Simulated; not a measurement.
# O6Bi2Ag2, LDA: a self-consistent calculation at fixed positions

Program: an electronic-structure code (development build), plane waves with its own PAW datasets. The cell is disordered. It was generated, and needn't be a real material.

## Input

Lengths are in Å, energies in eV and positions fractional. Keys for the starting density, mixing and convergence are left out.

```yaml
crystal:
  lattice:
    - [6.414403, -0.521258, 0.207735]
    - [1.093936, 4.908328, -1.335275]
    - [0.156874, -0.585756, 5.30415]
  atoms:
    - { symbol: O, position: [0.5972, 0.122051, 0.5147] }
    - { symbol: O, position: [0.756821, 0.429826, 0.545276] }
    - { symbol: O, position: [0.630324, 0.571322, 0.930051] }
    - { symbol: O, position: [0.811079, 0.199509, 0.76995] }
    - { symbol: O, position: [0.336772, 0.494668, 0.881634] }
    - { symbol: O, position: [0.598195, 0.576473, 0.305425] }
    - { symbol: Bi, position: [0.207033, 0.079332, 0.533514] }
    - { symbol: Bi, position: [0.037407, 0.375687, 0.155949] }
    - { symbol: Ag, position: [0.512524, 0.091916, 0.044446] }
    - { symbol: Ag, position: [0.979507, 0.760729, 0.83185] }
kpoints:
  mp_grid: { grid: [3, 4, 4], shift: [0.5, 0.0, 0.5] }
magnetization:
  spin_polarized: false
scf:
  occupations: { method: gaussian, width: 0.015 }
  lower_state_search: "off"
hamiltonian:
  pseudopotentials: { kind: paw }
  xc: lda
basis:
  ecutwfc: 420
```

## Result

- Free energy: -42395.4850 eV per cell, -4239.5485 eV per atom (its zero depends on the PAW datasets)
- Energy extrapolated to zero smearing: -42395.4845 eV per cell
- Valence electrons: 104
- k-points at the start of the run: 24
- Spin: not polarised

Electrons near each atom are the smooth valence density's integral over a sphere (radii in Å: O 0.95, Bi 1.40, Ag 1.40). The spheres may overlap, only waves up to 11 Å⁻¹ are summed, and the values aren't ionic charges.

| Atom | Electrons |
|---|---|
| O 1 | 5.24 |
| O 2 | 5.24 |
| O 3 | 5.20 |
| O 4 | 5.31 |
| O 5 | 5.29 |
| O 6 | 5.21 |
| Bi 7 | 12.62 |
| Bi 8 | 12.66 |
| Ag 9 | 17.77 |
| Ag 10 | 17.86 |

Long-wave Fourier components of the smooth valence density, as its integral over the cell times exp(-iG·r), in electrons:

| h k l | d, Å | Re | Im |
|---|---|---|---|
| 1 0 0 | 6.340 | 1.82 | 5.00 |
| 0 0 1 | 4.958 | 15.7 | 10.6 |
| 0 1 0 | 4.807 | 2.24 | -12.4 |
| 0 1 -1 | 4.330 | 7.75 | 1.37 |
| 1 1 0 | 4.165 | -11.7 | 4.13 |
| 1 0 1 | 4.162 | -7.00 | 14.0 |
| 1 0 -1 | 3.692 | -0.29 | -9.43 |
| 1 1 -1 | 3.639 | 4.38 | 7.44 |
| 1 -1 0 | 3.565 | -6.72 | -19.3 |
| 1 -1 1 | 3.516 | 4.65 | 9.82 |
| 2 0 0 | 3.170 | 18.9 | -12.0 |
| 0 1 1 | 2.954 | -14.3 | 8.50 |
| 1 1 1 | 2.873 | -23.4 | 29.7 |
| 2 1 0 | 2.866 | 0.96 | 6.35 |

This state isn't known to be the ground state.
